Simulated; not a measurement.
# I4C2H4, PBEsol: a self-consistent calculation at fixed positions

Program: an electronic-structure code (development build), plane waves with its own PAW datasets. The cell is strained, with displaced atoms. It was generated, and needn't be a real material.

## Input

Lengths are in Å, energies in eV and positions fractional. Keys for the starting density, mixing and convergence are left out.

```yaml
crystal:
  lattice:
    - [-3.626512, 0.004665, 7.459265]
    - [3.590063, -0.127334, 2.467641]
    - [-0.180467, 6.650985, 2.397693]
  atoms:
    - { symbol: I, position: [0.050375, 0.05539, 0.26582] }
    - { symbol: I, position: [0.554329, 0.552665, 0.273381] }
    - { symbol: I, position: [0.178963, 0.219069, 0.727142] }
    - { symbol: I, position: [0.69145, 0.670132, 0.734282] }
    - { symbol: C, position: [0.475775, 0.496179, 0.013659] }
    - { symbol: C, position: [0.019208, 0.999419, 0.984858] }
    - { symbol: H, position: [0.386734, 0.6073, 0.988628] }
    - { symbol: H, position: [0.892582, 0.111657, 0.005351] }
    - { symbol: H, position: [0.502754, 0.280125, 0.007035] }
    - { symbol: H, position: [0.00052, 0.738659, 0.00539] }
kpoints:
  mp_grid: { grid: [3, 4, 3], shift: [0.0, 0.0, 0.0] }
magnetization:
  spin_polarized: false
scf:
  occupations: { method: fermi_dirac }
  lower_state_search: "off"
hamiltonian:
  pseudopotentials: { kind: paw }
  xc: pbesol
total_charge: 2
basis:
  ecutwfc: 420
```

## Result

- Free energy: -30286.6631 eV per cell, -3028.6663 eV per atom (its zero depends on the PAW datasets)
- Energy extrapolated to zero smearing: -30286.4967 eV per cell
- Valence electrons: 78
- k-points at the start of the run: 19
- Spin: not polarised

Electrons near each atom are the smooth valence density's integral over a sphere (radii in Å: I 1.40, C 1.06, H 0.66). The spheres may overlap, only waves up to 11 Å⁻¹ are summed, and the values aren't ionic charges.

| Atom | Electrons |
|---|---|
| I 1 | 14.90 |
| I 2 | 14.85 |
| I 3 | 14.93 |
| I 4 | 14.80 |
| C 5 | 4.35 |
| C 6 | 4.12 |
| H 7 | 1.18 |
| H 8 | 0.88 |
| H 9 | 1.07 |
| H 10 | 0.76 |

Long-wave Fourier components of the smooth valence density, as its integral over the cell times exp(-iG·r), in electrons:

| h k l | d, Å | Re | Im |
|---|---|---|---|
| 1 0 0 | 7.819 | 1.26 | -0.16 |
| 0 0 1 | 6.673 | 3.28 | 0.02 |
| 1 0 1 | 6.058 | 0.11 | 0.70 |
| 1 0 -1 | 4.455 | 0.40 | -1.82 |
| 0 1 0 | 4.287 | -3.90 | -1.62 |
| 1 1 0 | 3.947 | 8.74 | -29.9 |
| 2 0 1 | 3.930 | 9.68 | -29.9 |
| 2 0 0 | 3.910 | 9.81 | -30.7 |
| 1 1 1 | 3.837 | 8.52 | -30.3 |
| 0 1 1 | 3.788 | 1.38 | -2.57 |
| 1 -1 0 | 3.595 | 50.9 | 1.57 |
| 1 0 2 | 3.470 | -2.19 | -2.13 |
| 0 1 -1 | 3.449 | -0.41 | 3.22 |
| 0 0 2 | 3.337 | -34.9 | 0.11 |

This state isn't known to be the ground state.
